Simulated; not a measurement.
# Pd2Cu6Li2Si6, a composed functional: a self-consistent calculation at fixed positions

Program: an electronic-structure code (development build), plane waves with its own PAW datasets. The cell is a stack of two films. It was generated, and needn't be a real material.

## Input

Lengths are in Å, energies in eV and positions fractional. Keys for the starting density, mixing and convergence are left out.

```yaml
crystal:
  lattice:
    - [3.690029, 0.032866, 0.018545]
    - [-0.032866, -3.738865, -0.054821]
    - [0.077062, 0.227804, 15.399439]
  atoms:
    - { symbol: Pd, position: [0.669107, 0.857259, 0.177799] }
    - { symbol: Pd, position: [0.659381, 0.86652, 0.410373] }
    - { symbol: Cu, position: [0.659739, 0.36914, 0.05651] }
    - { symbol: Cu, position: [0.662227, 0.35869, 0.2928] }
    - { symbol: Cu, position: [0.154629, 0.354867, 0.173924] }
    - { symbol: Cu, position: [0.134406, 0.366002, 0.411538] }
    - { symbol: Cu, position: [0.145746, 0.867499, 0.059645] }
    - { symbol: Cu, position: [0.154723, 0.860355, 0.292835] }
    - { symbol: Li, position: [0.543372, 0.645321, 0.563101] }
    - { symbol: Li, position: [0.537651, 0.64825, 0.809655] }
    - { symbol: Si, position: [0.5403, 0.149938, 0.685987] }
    - { symbol: Si, position: [0.535222, 0.153575, 0.935464] }
    - { symbol: Si, position: [0.032538, 0.140688, 0.564027] }
    - { symbol: Si, position: [0.041007, 0.154892, 0.809454] }
    - { symbol: Si, position: [0.037924, 0.641143, 0.683765] }
    - { symbol: Si, position: [0.04372, 0.642446, 0.93191] }
kpoints:
  mp_grid: { grid: [5, 5, 2], shift: [0.0, 0.0, 0.5] }
magnetization:
  spin_polarized: false
scf:
  occupations: { method: fermi_dirac }
  lower_state_search: "off"
hamiltonian:
  pseudopotentials: { kind: paw }
  xc: { exchange: r2scan, correlation: pbesol }
basis:
  ecutwfc: 500
```

## Result

- Free energy: -58059.8897 eV per cell, -3628.7431 eV per atom (its zero depends on the PAW datasets)
- Energy extrapolated to zero smearing: -58059.7967 eV per cell
- Valence electrons: 180
- k-points at the start of the run: 25
- Spin: not polarised

Electrons near each atom are the smooth valence density's integral over a sphere (radii in Å: Pd 1.40, Cu 1.40, Li 1.40, Si 1.40). The spheres may overlap, only waves up to 11 Å⁻¹ are summed, and the values aren't ionic charges.

| Atom | Electrons |
|---|---|
| Pd 1 | 17.59 |
| Pd 2 | 17.41 |
| Cu 3 | 19.00 |
| Cu 4 | 18.80 |
| Cu 5 | 18.80 |
| Cu 6 | 18.63 |
| Cu 7 | 18.95 |
| Cu 8 | 18.81 |
| Li 9 | 3.09 |
| Li 10 | 3.21 |
| Si 11 | 3.52 |
| Si 12 | 3.76 |
| Si 13 | 3.33 |
| Si 14 | 3.44 |
| Si 15 | 3.50 |
| Si 16 | 3.65 |

Long-wave Fourier components of the smooth valence density, as its integral over the cell times exp(-iG·r), in electrons:

| h k l | d, Å | Re | Im |
|---|---|---|---|
| 0 0 1 | 15.394 | 10.8 | -82.6 |
| 0 0 2 | 7.697 | -9.96 | -2.36 |
| 0 0 3 | 5.131 | 12.2 | -28.0 |
| 0 0 4 | 3.849 | -8.67 | -8.80 |
| 0 1 0 | 3.737 | -3.46 | -3.33 |
| 1 0 0 | 3.689 | 6.67 | -0.42 |
| 0 1 -1 | 3.656 | 3.21 | -0.92 |
| 0 1 1 | 3.608 | -2.42 | 1.29 |
| 1 0 1 | 3.596 | -1.64 | -5.38 |
| 1 0 -1 | 3.580 | 0.47 | 5.58 |
| 0 1 -2 | 3.401 | -0.86 | 0.03 |
| 1 0 2 | 3.340 | -0.41 | 0.64 |
| 0 1 2 | 3.324 | -0.62 | -0.55 |
| 1 0 -2 | 3.315 | 1.32 | 0.55 |

This state isn't known to be the ground state.
